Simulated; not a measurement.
# Li4Ga4O8, a composed functional: a self-consistent calculation at fixed positions

Program: an electronic-structure code (development build), plane waves with its own PAW datasets. The cell is a crystal's, with a point defect. It was generated, and needn't be a real material.

## Input

Lengths are in Å, energies in eV and positions fractional. Keys for the starting density, mixing and convergence are left out.

```yaml
crystal:
  lattice:
    - [5.699574, 0.005627, 0.029546]
    - [0.00664, 6.339008, 0.126721]
    - [0.02741, 0.099613, 5.098785]
  atoms:
    - { symbol: Li, position: [0.421268, 0.133152, 0.510148] }
    - { symbol: Ga, position: [0.573206, 0.842743, 0.980354] }
    - { symbol: Li, position: [0.093921, 0.611396, 0.999934] }
    - { symbol: Li, position: [0.908082, 0.382847, 0.486969] }
    - { symbol: O, position: [0.054874, 0.113555, 0.379591] }
    - { symbol: O, position: [0.9401, 0.913279, 0.868024] }
    - { symbol: O, position: [0.438109, 0.587632, 0.839051] }
    - { symbol: O, position: [0.587481, 0.360563, 0.353103] }
    - { symbol: Ga, position: [0.047364, 0.118748, 0.011419] }
    - { symbol: Ga, position: [0.913054, 0.8608, 0.507415] }
    - { symbol: Li, position: [0.419637, 0.590063, 0.492719] }
    - { symbol: Ga, position: [0.586343, 0.356876, 0.997841] }
    - { symbol: O, position: [0.388467, 0.139832, 0.870881] }
    - { symbol: O, position: [0.586509, 0.868902, 0.387211] }
    - { symbol: O, position: [0.080372, 0.642863, 0.38798] }
    - { symbol: O, position: [0.893087, 0.351246, 0.877235] }
kpoints:
  mp_grid: { grid: [3, 3, 4], shift: [0.5, 0.5, 0.0] }
magnetization:
  spin_polarized: false
scf:
  occupations: { method: fermi_dirac, width: 0.1063 }
  lower_state_search: "off"
hamiltonian:
  pseudopotentials: { kind: paw }
  xc:
    exchange: { pbe: { weight: 1.0, kappa: 0.906, mu: 0.1128 } }
    correlation: pbe
basis:
  ecutwfc: 420
```

## Result

- Free energy: -20217.3824 eV per cell, -1263.5864 eV per atom (its zero depends on the PAW datasets)
- Energy extrapolated to zero smearing: -20217.3799 eV per cell
- Valence electrons: 112
- k-points at the start of the run: 19
- Spin: not polarised

Electrons near each atom are the smooth valence density's integral over a sphere (radii in Å: Li 1.40, Ga 1.40, O 0.95). The spheres may overlap, only waves up to 11 Å⁻¹ are summed, and the values aren't ionic charges.

| Atom | Electrons |
|---|---|
| Li 1 | 3.74 |
| Ga 2 | 11.95 |
| Li 3 | 3.08 |
| Li 4 | 3.61 |
| O 5 | 5.68 |
| O 6 | 5.83 |
| O 7 | 5.67 |
| O 8 | 5.69 |
| Ga 9 | 13.66 |
| Ga 10 | 13.12 |
| Li 11 | 4.01 |
| Ga 12 | 13.34 |
| O 13 | 5.63 |
| O 14 | 5.57 |
| O 15 | 5.66 |
| O 16 | 5.73 |

Long-wave Fourier components of the smooth valence density, as its integral over the cell times exp(-iG·r), in electrons:

| h k l | d, Å | Re | Im |
|---|---|---|---|
| 0 1 0 | 6.335 | 11.9 | -1.60 |
| 1 0 0 | 5.699 | 1.21 | 12.1 |
| 0 0 1 | 5.096 | 15.4 | 1.93 |
| 1 1 0 | 4.241 | 11.7 | 0.14 |
| 1 -1 0 | 4.234 | 18.2 | 0.19 |
| 0 1 1 | 4.050 | -0.48 | -14.4 |
| 0 1 -1 | 3.896 | 0.80 | -14.7 |
| 1 0 1 | 3.819 | -12.2 | -1.09 |
| 1 0 -1 | 3.779 | -13.3 | 3.03 |
| 1 1 1 | 3.316 | 5.45 | -17.0 |
| 1 -1 -1 | 3.286 | 2.32 | 3.01 |
| 1 -1 1 | 3.227 | -0.35 | 7.46 |
| 1 1 -1 | 3.206 | 4.29 | -16.3 |
| 0 2 0 | 3.168 | -5.05 | 13.5 |

This state isn't known to be the ground state.
